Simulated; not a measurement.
# Zn2O4F8C2, a composed functional: a self-consistent calculation at fixed positions

Program: an electronic-structure code (development build), plane waves with its own PAW datasets. The cell is a known structure type with other elements put in, at an estimated volume. It was generated, and needn't be a real material.

## Input

Lengths are in Å, energies in eV and positions fractional. Keys for the starting density, mixing and convergence are left out.

```yaml
crystal:
  lattice:
    - [4.93795, 0.0, 0.0]
    - [2.358944, 6.309286, 0.0]
    - [0.289556, 3.340902, 5.917244]
  atoms:
    - { symbol: Zn, position: [0.20754, 0.09586, 0.69693] }
    - { symbol: Zn, position: [0.79246, 0.90414, 0.30307] }
    - { symbol: O, position: [0.7303, 0.4635, 0.3679] }
    - { symbol: O, position: [0.2697, 0.5365, 0.6321] }
    - { symbol: O, position: [0.3808, 0.7467, 0.1655] }
    - { symbol: O, position: [0.6192, 0.2533, 0.8345] }
    - { symbol: F, position: [0.507, 0.5414, 0.26] }
    - { symbol: F, position: [0.493, 0.4586, 0.74] }
    - { symbol: F, position: [0.4247, 0.394, 0.2549] }
    - { symbol: F, position: [0.5753, 0.606, 0.7451] }
    - { symbol: F, position: [0.1538, 0.2877, 0.1397] }
    - { symbol: F, position: [0.8462, 0.7123, 0.8603] }
    - { symbol: F, position: [0.9518, 0.3208, 0.0206] }
    - { symbol: F, position: [0.0482, 0.6792, 0.9794] }
    - { symbol: C, position: [0.1993, 0.4652, 0.1196] }
    - { symbol: C, position: [0.8007, 0.5348, 0.8804] }
kpoints:
  mp_grid: { grid: [4, 4, 3], shift: [0.5, 0.5, 0.0] }
magnetization:
  spin_polarized: false
scf:
  occupations: { method: gaussian, width: 0.0235 }
  lower_state_search: "off"
hamiltonian:
  pseudopotentials: { kind: paw }
  xc: { exchange: { slater: 0.15, pbe: 0.85 }, correlation: pbe }
basis:
  ecutwfc: 420
```

## Result

- Free energy: -15690.8334 eV per cell, -980.6771 eV per atom (its zero depends on the PAW datasets)
- Energy extrapolated to zero smearing: -15690.8334 eV per cell
- Valence electrons: 112
- k-points at the start of the run: 24
- Spin: not polarised

Electrons near each atom are the smooth valence density's integral over a sphere (radii in Å: Zn 1.40, O 0.95, F 0.96, C 1.06). The spheres may overlap, only waves up to 11 Å⁻¹ are summed, and the values aren't ionic charges.

| Atom | Electrons |
|---|---|
| Zn 1 | 10.89 |
| Zn 2 | 10.89 |
| O 3 | 6.43 |
| O 4 | 6.43 |
| O 5 | 6.48 |
| O 6 | 6.48 |
| F 7 | 8.91 |
| F 8 | 8.91 |
| F 9 | 7.74 |
| F 10 | 7.74 |
| F 11 | 7.80 |
| F 12 | 7.80 |
| F 13 | 7.78 |
| F 14 | 7.78 |
| C 15 | 6.87 |
| C 16 | 6.87 |

Long-wave Fourier components of the smooth valence density, as its integral over the cell times exp(-iG·r), in electrons:

| h k l | d, Å | Re | Im |
|---|---|---|---|
| 0 0 1 | 5.917 | 15.4 | 0.00 |
| 0 1 1 | 5.639 | -6.99 | 0.00 |
| 0 1 0 | 5.494 | -29.9 | 0.00 |
| 1 0 0 | 4.573 | -6.01 | 0.00 |
| 1 1 0 | 4.425 | 4.57 | 0.00 |
| 1 1 1 | 4.066 | 1.65 | 0.00 |
| 1 0 -1 | 3.914 | 9.21 | 0.00 |
| 0 1 2 | 3.393 | -6.25 | 0.00 |
| 1 0 1 | 3.381 | 15.5 | 0.00 |
| 0 1 -1 | 3.298 | -9.18 | 0.00 |
| 1 -1 -1 | 3.194 | -30.9 | 0.00 |
| 1 1 -1 | 3.182 | -16.2 | 0.00 |
| 1 2 1 | 3.166 | 26.8 | 0.00 |
| 0 2 1 | 3.153 | 7.05 | 0.00 |

This state isn't known to be the ground state.
